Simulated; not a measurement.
# Cu4Rh8S16, PBEsol: a self-consistent calculation at fixed positions

Program: an electronic-structure code (development build), plane waves with its own PAW datasets. The cell is a slab in vacuum. It was generated, and needn't be a real material.

## Input

Lengths are in Å, energies in eV and positions fractional. Keys for the starting density, mixing and convergence are left out.

```yaml
crystal:
  lattice:
    - [6.834966, 0.0, 0.0]
    - [3.227218, 5.95536, 0.0]
    - [0.0, 0.0, 20.563573]
  atoms:
    - { symbol: Cu, position: [0.025858, 0.997088, 0.020397] }
    - { symbol: Cu, position: [0.379937, 0.348558, 0.288291] }
    - { symbol: Cu, position: [0.36056, 0.372441, 0.078505] }
    - { symbol: Cu, position: [0.691647, 0.717708, 0.353765] }
    - { symbol: Rh, position: [0.859603, 0.869323, 0.182212] }
    - { symbol: Rh, position: [0.161678, 0.207318, 0.459898] }
    - { symbol: Rh, position: [0.70204, 0.688328, 0.056049] }
    - { symbol: Rh, position: [0.035377, 0.003818, 0.319512] }
    - { symbol: Rh, position: [0.854079, 0.357188, 0.193187] }
    - { symbol: Rh, position: [0.166124, 0.722737, 0.457659] }
    - { symbol: Rh, position: [0.348021, 0.872431, 0.187277] }
    - { symbol: Rh, position: [0.7074, 0.174471, 0.457382] }
    - { symbol: S, position: [0.536699, 0.498449, 0.128757] }
    - { symbol: S, position: [0.846984, 0.872546, 0.393995] }
    - { symbol: S, position: [0.030993, 0.003786, 0.12526] }
    - { symbol: S, position: [0.344135, 0.376118, 0.390861] }
    - { symbol: S, position: [0.519999, 0.027357, 0.121109] }
    - { symbol: S, position: [0.899828, 0.315247, 0.397368] }
    - { symbol: S, position: [0.735661, 0.191296, 0.24711] }
    - { symbol: S, position: [0.033106, 0.536312, 0.51451] }
    - { symbol: S, position: [0.680685, 0.700589, 0.243892] }
    - { symbol: S, position: [0.010651, 0.044272, 0.511086] }
    - { symbol: S, position: [0.171677, 0.174443, 0.250517] }
    - { symbol: S, position: [0.487608, 0.523986, 0.51952] }
    - { symbol: S, position: [0.992347, 0.525586, 0.117551] }
    - { symbol: S, position: [0.332115, 0.879185, 0.391855] }
    - { symbol: S, position: [0.19548, 0.675955, 0.253505] }
    - { symbol: S, position: [0.511192, 0.043029, 0.522163] }
kpoints:
  mp_grid: { grid: [3, 3, 1], shift: [0.5, 0.0, 0.0] }
magnetization:
  spin_polarized: false
scf:
  occupations: { method: gaussian, width: 0.0723 }
  lower_state_search: "off"
hamiltonian:
  pseudopotentials: { kind: paw }
  xc: pbesol
basis:
  ecutwfc: 420
```

## Result

- Free energy: -91224.1052 eV per cell, -3258.0038 eV per atom (its zero depends on the PAW datasets)
- Energy extrapolated to zero smearing: -91224.0750 eV per cell
- Valence electrons: 308
- k-points at the start of the run: 5
- Spin: not polarised

Electrons near each atom are the smooth valence density's integral over a sphere (radii in Å: Cu 1.40, Rh 1.40, S 1.32). The spheres may overlap, only waves up to 11 Å⁻¹ are summed, and the values aren't ionic charges.

| Atom | Electrons |
|---|---|
| Cu 1 | 18.18 |
| Cu 2 | 19.07 |
| Cu 3 | 18.75 |
| Cu 4 | 18.97 |
| Rh 5 | 16.65 |
| Rh 6 | 17.07 |
| Rh 7 | 16.19 |
| Rh 8 | 16.60 |
| Rh 9 | 17.05 |
| Rh 10 | 16.84 |
| Rh 11 | 16.65 |
| Rh 12 | 16.78 |
| S 13 | 5.52 |
| S 14 | 5.81 |
| S 15 | 5.72 |
| S 16 | 5.42 |
| S 17 | 5.43 |
| S 18 | 5.77 |
| S 19 | 5.93 |
| S 20 | 5.33 |
| S 21 | 5.56 |
| S 22 | 5.89 |
| S 23 | 5.67 |
| S 24 | 5.12 |
| S 25 | 5.56 |
| S 26 | 5.50 |
| S 27 | 5.50 |
| S 28 | 5.13 |

Long-wave Fourier components of the smooth valence density, as its integral over the cell times exp(-iG·r), in electrons:

| h k l | d, Å | Re | Im |
|---|---|---|---|
| 0 0 1 | 20.564 | -26.4 | -177 |
| 0 0 2 | 10.282 | 21.6 | -7.67 |
| 0 0 3 | 6.854 | -31.1 | -48.9 |
| 1 0 0 | 6.009 | 21.3 | -2.29 |
| 0 1 0 | 5.955 | 21.8 | -0.74 |
| 1 1 0 | 5.846 | 19.9 | 4.21 |
| 1 0 1 | 5.768 | -0.24 | 5.55 |
| 1 0 -1 | 5.768 | -8.73 | 17.1 |
| 0 1 1 | 5.720 | -0.87 | 4.99 |
| 0 1 -1 | 5.720 | -7.71 | 22.4 |
| 1 1 1 | 5.623 | -5.23 | -13.3 |
| 1 1 -1 | 5.623 | -0.95 | -1.61 |
| 1 0 2 | 5.188 | 18.3 | -2.08 |
| 1 0 -2 | 5.188 | 8.35 | -17.5 |

This state isn't known to be the ground state.
